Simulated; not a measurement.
# Mn2Nb2F12, PBE +U: a self-consistent calculation at fixed positions

Program: an electronic-structure code (development build), plane waves with its own PAW datasets. The cell matches entry 1507759 of the Crystallography Open Database, at 1.044 times its volume per atom.

## Input

Lengths are in Å, energies in eV and positions fractional. Keys for the starting density, mixing and convergence are left out.

```yaml
crystal:
  lattice:
    - [2.73136671, -1.57694962, 9.73790815]
    - [-2.73136671, 1.57695977, 4.86895407]
    - [2.73136671, 4.73086916, 0.0]
  atoms:
    - { symbol: Mn, position: [0.0, 0.5, 0.5], spin: 4.5 }
    - { symbol: Mn, position: [0.5, 0.5, 0.0], spin: 4.5 }
    - { symbol: Nb, position: [0.0, 0.0, 0.0], spin: -1.0 }
    - { symbol: Nb, position: [0.5, 0.0, 0.5], spin: -1.0 }
    - { symbol: F, position: [0.05175, 0.1392, 0.29095] }
    - { symbol: F, position: [0.55175, 0.1392, 0.79095] }
    - { symbol: F, position: [0.45, 0.3427, 0.3108] }
    - { symbol: F, position: [0.95, 0.3427, 0.8108] }
    - { symbol: F, position: [0.24095, 0.7608, 0.89825] }
    - { symbol: F, position: [0.74095, 0.7608, 0.39825] }
    - { symbol: F, position: [0.44825, 0.8608, 0.20905] }
    - { symbol: F, position: [0.94825, 0.8608, 0.70905] }
    - { symbol: F, position: [0.05, 0.6573, 0.1892] }
    - { symbol: F, position: [0.55, 0.6573, 0.6892] }
    - { symbol: F, position: [0.25905, 0.2392, 0.60175] }
    - { symbol: F, position: [0.75905, 0.2392, 0.10175] }
kpoints:
  mp_grid: { grid: [3, 4, 4], shift: [0.5, 0.5, 0.5] }
magnetization:
  spin_polarized: true
scf:
  occupations: { method: methfessel_paxton, width: 0.0809 }
hamiltonian:
  pseudopotentials: { kind: paw }
  xc: pbe
  hubbard:
    projectors: all-electron-ortho-atomic
    sites: [{ species: Mn, l: d, u: 4.85, j: 0.95 }]
basis:
  ecutwfc: 420
```

## Result

- Free energy: -26612.3451 eV per cell, -1663.2716 eV per atom (its zero depends on the PAW datasets)
- Energy extrapolated to zero smearing: -26612.3486 eV per cell
- Valence electrons: 140
- k-points at the start of the run: 24
- Spin: collinear
- Total spin moment of the cell: about 8.0 μB

Electrons near each atom are the smooth valence density's integral over a sphere (radii in Å: Mn 1.40, Nb 1.40, F 0.96). The spheres may overlap, only waves up to 11 Å⁻¹ are summed, and the values aren't ionic charges. The spin moments are the program's own, from other spheres that don't overlap.

| Atom | Electrons | Spin moment, μB |
|---|---|---|
| Mn 1 | 13.94 | 4.27 |
| Mn 2 | 13.94 | 4.27 |
| Nb 3 | 11.68 | -0.48 |
| Nb 4 | 11.68 | -0.48 |
| F 5 | 6.74 | -0.01 |
| F 6 | 6.74 | -0.01 |
| F 7 | 6.73 | 0.01 |
| F 8 | 6.73 | 0.01 |
| F 9 | 6.73 | 0.01 |
| F 10 | 6.73 | 0.01 |
| F 11 | 6.74 | -0.01 |
| F 12 | 6.74 | -0.01 |
| F 13 | 6.73 | 0.01 |
| F 14 | 6.73 | 0.01 |
| F 15 | 6.73 | 0.01 |
| F 16 | 6.73 | 0.01 |

Long-wave Fourier components of the smooth valence density, as the integral over the cell of the density times exp(-iG·r), in electrons:

| h k l | d, Å | Re | Im |
|---|---|---|---|
| 2 1 0 | 4.869 | -2.42 | 0.00 |
| 1 0 -1 | 4.501 | -2.13 | 0.00 |
| 1 0 1 | 4.501 | -2.25 | 0.00 |
| 0 1 0 | 4.501 | -2.21 | 0.00 |
| 1 1 1 | 3.971 | 54.8 | 0.00 |
| 2 0 0 | 3.971 | 55.0 | 0.00 |
| 1 1 -1 | 3.971 | 55.1 | 0.00 |
| 3 1 1 | 2.891 | 19.9 | 0.00 |
| 2 2 0 | 2.891 | 20.0 | 0.00 |
| 3 1 -1 | 2.891 | 20.4 | 0.00 |
| 1 -1 -1 | 2.731 | 4.38 | 0.00 |
| 0 0 2 | 2.731 | 4.39 | 0.00 |
| 1 -1 1 | 2.731 | 4.25 | 0.00 |
| 3 2 1 | 2.486 | -9.77 | 0.00 |

This state isn't known to be the ground state.
